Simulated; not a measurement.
# NiGa2S4, BLYP: a self-consistent calculation at fixed positions

Program: an electronic-structure code (development build), plane waves with its own PAW datasets. The cell is a known structure type with other elements put in, at an estimated volume. It was generated, and needn't be a real material.

## Input

Lengths are in Å, energies in eV and positions fractional. Keys for the starting density, mixing and convergence are left out.

```yaml
crystal:
  lattice:
    - [3.64605852, 0.0, 0.0]
    - [-1.82302926, 3.15758228, 0.0]
    - [0.0, 0.0, 12.02979726]
  atoms:
    - { symbol: Ni, position: [0.0, 0.0, 0.5] }
    - { symbol: Ga, position: [0.3333, 0.6667, 0.2092] }
    - { symbol: Ga, position: [0.6667, 0.3333, 0.7908] }
    - { symbol: S, position: [0.3333, 0.6667, 0.8694] }
    - { symbol: S, position: [0.6667, 0.3333, 0.1306] }
    - { symbol: S, position: [0.3333, 0.6667, 0.3927] }
    - { symbol: S, position: [0.6667, 0.3333, 0.6073] }
kpoints:
  mp_grid: { grid: [6, 6, 2], shift: [0.0, 0.0, 0.5] }
magnetization:
  spin_polarized: false
scf:
  occupations: { method: fermi_dirac }
  lower_state_search: "off"
hamiltonian:
  pseudopotentials: { kind: paw }
  xc: blyp
basis:
  ecutwfc: 420
```

## Result

- Free energy: -17063.8469 eV per cell, -2437.6924 eV per atom (its zero depends on the PAW datasets)
- Energy extrapolated to zero smearing: -17063.7682 eV per cell
- Valence electrons: 68
- k-points at the start of the run: 21
- Spin: not polarised

Electrons near each atom are the smooth valence density's integral over a sphere (radii in Å: Ni 1.38, Ga 1.40, S 1.32). The spheres may overlap, only waves up to 11 Å⁻¹ are summed, and the values aren't ionic charges.

| Atom | Electrons |
|---|---|
| Ni 1 | 17.45 |
| Ga 2 | 12.37 |
| Ga 3 | 12.37 |
| S 4 | 5.44 |
| S 5 | 5.44 |
| S 6 | 5.39 |
| S 7 | 5.39 |

Long-wave Fourier components of the smooth valence density, as its integral over the cell times exp(-iG·r), in electrons:

| h k l | d, Å | Re | Im |
|---|---|---|---|
| 0 0 1 | 12.030 | -12.4 | 0.00 |
| 0 0 2 | 6.015 | -1.99 | 0.00 |
| 0 0 3 | 4.010 | -31.8 | 0.00 |
| 0 1 0 | 3.158 | -1.20 | 0.00 |
| 1 0 0 | 3.158 | -1.20 | 0.00 |
| 1 -1 0 | 3.158 | -1.21 | 0.00 |
| 1 0 1 | 3.054 | -30.5 | 0.00 |
| 1 0 -1 | 3.054 | -1.09 | 0.00 |
| 0 1 1 | 3.054 | -1.09 | 0.00 |
| 0 1 -1 | 3.054 | -30.5 | 0.00 |
| 1 -1 1 | 3.054 | -1.09 | 0.00 |
| 1 -1 -1 | 3.054 | -30.5 | 0.00 |
| 0 0 4 | 3.007 | 12.9 | 0.00 |
| 0 1 2 | 2.796 | 19.9 | 0.00 |

This state isn't known to be the ground state.
